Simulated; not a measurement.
# Ba3In2Br2O5, r2SCAN: a self-consistent calculation at fixed positions

Program: an electronic-structure code (development build), plane waves with its own PAW datasets. The cell is a known structure type with other elements put in, at an estimated volume. It was generated, and needn't be a real material.

## Input

Lengths are in Å, energies in eV and positions fractional. Keys for the starting density, mixing and convergence are left out.

```yaml
crystal:
  lattice:
    - [0.0, 4.27446, 0.0]
    - [4.27446, 0.0, 0.0]
    - [2.13723, 2.13723, -12.577965]
  atoms:
    - { symbol: Ba, position: [0.5, 0.5, 0.0] }
    - { symbol: Ba, position: [0.3386, 0.3386, 0.3228] }
    - { symbol: Ba, position: [0.6614, 0.6614, 0.6772] }
    - { symbol: In, position: [0.0822, 0.0822, 0.8356] }
    - { symbol: In, position: [0.9178, 0.9178, 0.1644] }
    - { symbol: Br, position: [0.2053, 0.2053, 0.5894] }
    - { symbol: Br, position: [0.7947, 0.7947, 0.4106] }
    - { symbol: O, position: [0.594, 0.094, 0.812] }
    - { symbol: O, position: [0.094, 0.594, 0.812] }
    - { symbol: O, position: [0.406, 0.906, 0.188] }
    - { symbol: O, position: [0.906, 0.406, 0.188] }
    - { symbol: O, position: [0.0, 0.0, 0.0] }
kpoints:
  mp_grid: { grid: [4, 4, 2], shift: [0.0, 0.0, 0.5] }
magnetization:
  spin_polarized: false
scf:
  occupations: { method: fermi_dirac, width: 0.0957 }
  lower_state_search: "off"
hamiltonian:
  pseudopotentials: { kind: paw }
  xc: r2scan
basis:
  ecutwfc: 500
```

## Result

- Free energy: -37561.3796 eV per cell, -3130.1150 eV per atom (its zero depends on the PAW datasets)
- Energy extrapolated to zero smearing: -37561.3796 eV per cell
- Valence electrons: 100
- k-points at the start of the run: 10
- Spin: not polarised

Electrons near each atom are the smooth valence density's integral over a sphere (radii in Å: Ba 1.40, In 1.40, Br 1.40, O 0.95). The spheres may overlap, only waves up to 11 Å⁻¹ are summed, and the values aren't ionic charges.

| Atom | Electrons |
|---|---|
| Ba 1 | 7.29 |
| Ba 2 | 7.41 |
| Ba 3 | 7.41 |
| In 4 | 11.63 |
| In 5 | 11.63 |
| Br 6 | 6.21 |
| Br 7 | 6.21 |
| O 8 | 5.68 |
| O 9 | 5.68 |
| O 10 | 5.68 |
| O 11 | 5.68 |
| O 12 | 5.71 |

Long-wave Fourier components of the smooth valence density, as its integral over the cell times exp(-iG·r), in electrons:

| h k l | d, Å | Re | Im |
|---|---|---|---|
| 0 0 1 | 12.578 | 17.6 | 0.00 |
| 0 0 2 | 6.289 | -17.9 | 0.00 |
| 0 1 0 | 4.214 | 12.9 | 0.00 |
| 0 1 1 | 4.214 | 12.9 | 0.00 |
| 1 0 0 | 4.214 | 12.9 | 0.00 |
| 1 0 1 | 4.214 | 12.9 | 0.00 |
| 0 0 3 | 4.193 | -15.9 | 0.00 |
| 0 1 2 | 3.808 | 4.40 | 0.00 |
| 0 1 -1 | 3.808 | 4.40 | 0.00 |
| 1 0 2 | 3.808 | 4.40 | 0.00 |
| 1 0 -1 | 3.808 | 4.40 | 0.00 |
| 0 1 3 | 3.257 | -8.80 | 0.00 |
| 0 1 -2 | 3.257 | -8.80 | 0.00 |
| 1 0 3 | 3.257 | -8.80 | 0.00 |

This state isn't known to be the ground state.
